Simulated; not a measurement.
# Cu2F6, LDA: a self-consistent calculation at fixed positions

Program: an electronic-structure code (development build), plane waves with its own PAW datasets. The cell is a known structure type with other elements put in, at an estimated volume. It was generated, and needn't be a real material.

## Input

Lengths are in Å, energies in eV and positions fractional. Keys for the starting density, mixing and convergence are left out.

```yaml
crystal:
  lattice:
    - [2.58500249, 2.58500249, 5.17000497]
    - [5.17000497, 2.58500249, 2.58500249]
    - [2.58500249, 5.17000497, 2.58500249]
  atoms:
    - { symbol: Cu, position: [0.0, 0.0, 0.0] }
    - { symbol: Cu, position: [0.5, 0.5, 0.5] }
    - { symbol: F, position: [0.25, 0.25, 0.25] }
    - { symbol: F, position: [0.75, 0.75, 0.75] }
    - { symbol: F, position: [0.125, 0.125, 0.125] }
    - { symbol: F, position: [0.625, 0.625, 0.625] }
    - { symbol: F, position: [0.375, 0.375, 0.375] }
    - { symbol: F, position: [0.875, 0.875, 0.875] }
kpoints:
  mp_grid: { grid: [6, 6, 6], shift: [0.0, 0.0, 0.0] }
magnetization:
  spin_polarized: true
  magnetic_field: 79.12
scf:
  occupations: { method: fermi_dirac }
hamiltonian:
  pseudopotentials: { kind: paw }
  xc: lda
basis:
  ecutwfc: 420
```

## Result

- Free energy: -17861.6589 eV per cell, -2232.7074 eV per atom (its zero depends on the PAW datasets)
- Energy extrapolated to zero smearing: -17861.5245 eV per cell
- Valence electrons: 80
- k-points at the start of the run: 32
- Spin: collinear
- Total spin moment of the cell: about 4.0 μB

Electrons near each atom are the smooth valence density's integral over a sphere (radii in Å: Cu 1.40, F 0.96). The spheres may overlap, only waves up to 11 Å⁻¹ are summed, and the values aren't ionic charges. The spin moments are the program's own, from other spheres that don't overlap.

| Atom | Electrons | Spin moment, μB |
|---|---|---|
| Cu 1 | 17.96 | 0.76 |
| Cu 2 | 17.96 | 0.76 |
| F 3 | 6.53 | 0.56 |
| F 4 | 6.53 | 0.56 |
| F 5 | 6.60 | 0.34 |
| F 6 | 6.60 | 0.34 |
| F 7 | 6.60 | 0.34 |
| F 8 | 6.60 | 0.34 |

Long-wave Fourier components of the smooth valence density, as its integral over the cell times exp(-iG·r), in electrons:

| h k l | d, Å | Re | Im |
|---|---|---|---|
| 2 2 2 | 2.985 | 17.9 | 0.00 |
| 0 1 1 | 2.985 | 17.9 | 0.00 |
| 1 0 1 | 2.985 | 17.9 | 0.00 |
| 1 1 0 | 2.985 | 17.9 | 0.00 |
| 1 2 1 | 2.585 | 16.9 | 0.00 |
| 2 1 1 | 2.585 | 16.9 | 0.00 |
| 1 1 2 | 2.585 | 16.9 | 0.00 |
| 2 3 3 | 1.828 | 42.3 | 0.00 |
| 3 2 3 | 1.828 | 42.3 | 0.00 |
| 3 3 2 | 1.828 | 42.3 | 0.00 |
| 1 -1 0 | 1.828 | 42.3 | 0.00 |
| 0 1 -1 | 1.828 | 42.3 | 0.00 |
| 1 0 -1 | 1.828 | 42.3 | 0.00 |
| 3 4 3 | 1.559 | 12.5 | 0.00 |

This state isn't known to be the ground state.
